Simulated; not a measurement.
# S4Cr2, r2SCAN +U: a self-consistent calculation at fixed positions

Program: an electronic-structure code (development build), plane waves with its own PAW datasets. The cell is a known structure type with other elements put in, at an estimated volume. It was generated, and needn't be a real material.

## Input

Lengths are in Å, energies in eV and positions fractional. Keys for the starting density, mixing and convergence are left out.

```yaml
crystal:
  lattice:
    - [3.613933, 0.0, 0.0]
    - [0.0, 3.613933, 0.0]
    - [0.0, 0.0, 7.373306]
  atoms:
    - { symbol: S, position: [0.0, 0.0, 0.0] }
    - { symbol: S, position: [0.5, 0.5, 0.0] }
    - { symbol: S, position: [0.5, 0.0, 0.63] }
    - { symbol: S, position: [0.0, 0.5, 0.37] }
    - { symbol: Cr, position: [0.5, 0.0, 0.27] }
    - { symbol: Cr, position: [0.0, 0.5, 0.73] }
kpoints:
  mp_grid: { grid: [5, 5, 3], shift: [0.0, 0.0, 0.5] }
magnetization:
  spin_polarized: false
scf:
  occupations: { method: methfessel_paxton, width: 0.0126 }
  lower_state_search: "off"
hamiltonian:
  pseudopotentials: { kind: paw }
  xc: r2scan
  hubbard: { projectors: atomic, sites: [{ species: Cr, l: d, u_eff: 5.1 }] }
basis:
  ecutwfc: 500
```

## Result

- Free energy: -10375.2409 eV per cell, -1729.2068 eV per atom (its zero depends on the PAW datasets)
- Energy extrapolated to zero smearing: -10375.2408 eV per cell
- Valence electrons: 52
- k-points at the start of the run: 12
- Spin: not polarised

Electrons near each atom are the smooth valence density's integral over a sphere (radii in Å: S 1.32, Cr 1.40). The spheres may overlap, only waves up to 11 Å⁻¹ are summed, and the values aren't ionic charges.

| Atom | Electrons |
|---|---|
| S 1 | 5.27 |
| S 2 | 5.27 |
| S 3 | 5.28 |
| S 4 | 5.28 |
| Cr 5 | 12.98 |
| Cr 6 | 12.98 |

Eigenvalues of the Hubbard occupation matrices (for one spin):

- Cr 5 3d: 0.25 0.49 0.57 0.57 0.96
- Cr 6 3d: 0.25 0.49 0.57 0.57 0.96

Long-wave Fourier components of the smooth valence density, as the integral over the cell of the density times exp(-iG·r), in electrons:

| h k l | d, Å | Re | Im |
|---|---|---|---|
| 0 0 1 | 7.373 | -0.12 | 0.00 |
| 0 0 2 | 3.687 | -14.0 | 0.00 |
| 0 1 1 | 3.245 | 0.00 | -15.1 |
| 0 1 -1 | 3.245 | 0.00 | 15.1 |
| 1 0 1 | 3.245 | 0.00 | 15.1 |
| 1 0 -1 | 3.245 | 0.00 | -15.1 |
| 0 1 2 | 2.581 | 0.00 | 0.31 |
| 0 1 -2 | 2.581 | 0.00 | -0.31 |
| 1 0 2 | 2.581 | 0.00 | -0.31 |
| 1 0 -2 | 2.581 | 0.00 | 0.31 |
| 1 1 0 | 2.555 | -16.5 | 0.00 |
| 1 -1 0 | 2.555 | -16.5 | 0.00 |
| 0 0 3 | 2.458 | 11.8 | 0.00 |
| 1 1 1 | 2.414 | 7.37 | 0.00 |

A later search on this cell and these settings reached a state 257 meV per atom lower, so the state above isn't the ground state. Spin polarisation was switched off, and a magnetic state may lie much lower.
